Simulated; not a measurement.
# Nd2Ir4, PBEsol: a self-consistent calculation at fixed positions

Program: an electronic-structure code (development build), plane waves with its own PAW datasets. The cell is a known structure type with other elements put in, at an estimated volume. It was generated, and needn't be a real material.

## Input

Lengths are in Å, energies in eV and positions fractional. Keys for the starting density, mixing and convergence are left out.

```yaml
crystal:
  lattice:
    - [0.0, 3.827772, 3.827772]
    - [3.827772, 0.0, 3.827772]
    - [3.827772, 3.827772, 0.0]
  atoms:
    - { symbol: Nd, position: [0.0, 0.0, 0.0] }
    - { symbol: Nd, position: [0.25, 0.25, 0.25] }
    - { symbol: Ir, position: [0.625, 0.625, 0.625] }
    - { symbol: Ir, position: [0.125, 0.625, 0.625] }
    - { symbol: Ir, position: [0.625, 0.625, 0.125] }
    - { symbol: Ir, position: [0.625, 0.125, 0.625] }
kpoints:
  mp_grid: { grid: [4, 4, 4], shift: [0.0, 0.0, 0.0] }
magnetization:
  spin_polarized: false
scf:
  occupations: { method: gaussian, width: 0.0169 }
  lower_state_search: "off"
hamiltonian:
  pseudopotentials: { kind: paw }
  xc: pbesol
basis:
  ecutwfc: 420
```

## Result

- Free energy: -61668.6791 eV per cell, -10278.1132 eV per atom (its zero depends on the PAW datasets)
- Energy extrapolated to zero smearing: -61668.6765 eV per cell
- Valence electrons: 96
- k-points at the start of the run: 8
- Spin: not polarised

Electrons near each atom are the smooth valence density's integral over a sphere (radii in Å: Nd 1.40, Ir 1.40). The spheres may overlap, only waves up to 11 Å⁻¹ are summed, and the values aren't ionic charges.

| Atom | Electrons |
|---|---|
| Nd 1 | 11.62 |
| Nd 2 | 11.62 |
| Ir 3 | 16.03 |
| Ir 4 | 16.03 |
| Ir 5 | 16.03 |
| Ir 6 | 16.03 |

Long-wave Fourier components of the smooth valence density, as its integral over the cell times exp(-iG·r), in electrons:

| h k l | d, Å | Re | Im |
|---|---|---|---|
| 0 1 0 | 4.420 | -9.04 | 9.04 |
| 1 0 0 | 4.420 | -9.04 | 9.04 |
| 0 0 1 | 4.420 | -9.04 | 9.04 |
| 1 1 1 | 4.420 | -9.04 | -9.04 |
| 1 -1 0 | 2.707 | 11.1 | 0.00 |
| 0 1 -1 | 2.707 | 11.1 | 0.00 |
| 1 0 -1 | 2.707 | 11.1 | 0.00 |
| 1 1 2 | 2.707 | 11.1 | 0.00 |
| 1 2 1 | 2.707 | 11.1 | 0.00 |
| 2 1 1 | 2.707 | 11.1 | 0.00 |
| 1 -1 1 | 2.308 | 14.5 | -14.5 |
| 1 -1 -1 | 2.308 | 14.5 | 14.5 |
| 0 2 1 | 2.308 | 14.5 | 14.5 |
| 1 1 -1 | 2.308 | 14.5 | -14.5 |

This state isn't known to be the ground state.
